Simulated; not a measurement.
# Au2Si2Lu, PBE0: a self-consistent calculation at fixed positions

Program: an electronic-structure code (development build), plane waves with its own PAW datasets. The cell is a known structure type with other elements put in, then strained and with its atoms displaced. It was generated, and needn't be a real material.

## Input

Lengths are in Å, energies in eV and positions fractional. Keys for the starting density, mixing and convergence are left out.

```yaml
crystal:
  lattice:
    - [-0.06703, 4.258835, 0.060075]
    - [4.190367, -0.06703, 0.029052]
    - [2.026677, 2.023545, -5.036178]
  atoms:
    - { symbol: Au, position: [0.755595, 0.283061, 0.474098] }
    - { symbol: Au, position: [0.293044, 0.795644, 0.497603] }
    - { symbol: Si, position: [0.403905, 0.369742, 0.228645] }
    - { symbol: Si, position: [0.614403, 0.620343, 0.740556] }
    - { symbol: Lu, position: [0.976639, 0.038212, 0.008282] }
kpoints:
  mp_grid: { grid: [3, 3, 2], shift: [0, 0, 0] }
magnetization:
  spin_polarized: false
scf:
  occupations: { method: fermi_dirac }
hamiltonian:
  pseudopotentials: { kind: paw }
  xc: pbe0
basis:
  ecutwfc: 420
```

## Result

The hybrid ran on the mesh above. Its free energy and density were then corrected to a 5×5×4 mesh, by adding the change that a PBE run showed between the two meshes.

- Free energy: -42303.0915 eV per cell, -8460.6183 eV per atom (its zero depends on the PAW datasets)
- Valence electrons: 71
- k-points at the start of the run: 10
- Spin: not polarised

Electrons near each atom are the smooth valence density's integral over a sphere (radii in Å: Au 1.40, Si 1.40, Lu 1.40). The spheres may overlap, only waves up to 11 Å⁻¹ are summed, and the values aren't ionic charges.

| Atom | Electrons |
|---|---|
| Au 1 | 18.24 |
| Au 2 | 18.27 |
| Si 3 | 3.79 |
| Si 4 | 3.80 |
| Lu 5 | 22.72 |

Long-wave Fourier components of the smooth valence density, as its integral over the cell times exp(-iG·r), in electrons:

| h k l | d, Å | Re | Im |
|---|---|---|---|
| 0 0 1 | 5.079 | -9.96 | -3.91 |
| 1 0 0 | 3.966 | 13.0 | 3.58 |
| 0 1 0 | 3.892 | 17.3 | -5.01 |
| 1 0 1 | 3.886 | 22.3 | 1.41 |
| 0 1 1 | 3.853 | 12.7 | -5.45 |
| 1 -1 0 | 3.034 | -5.43 | 4.07 |
| 1 1 1 | 2.939 | -2.69 | 4.63 |
| 1 0 -1 | 2.688 | 17.3 | 2.83 |
| 0 1 -1 | 2.652 | 17.1 | -3.26 |
| 1 -1 -1 | 2.616 | 34.8 | 6.75 |
| 0 1 2 | 2.615 | 19.3 | -5.39 |
| 1 0 2 | 2.613 | 11.2 | 0.65 |
| 1 -1 1 | 2.593 | 34.3 | 8.79 |
| 1 1 0 | 2.577 | 33.9 | -9.22 |

This state isn't known to be the ground state.
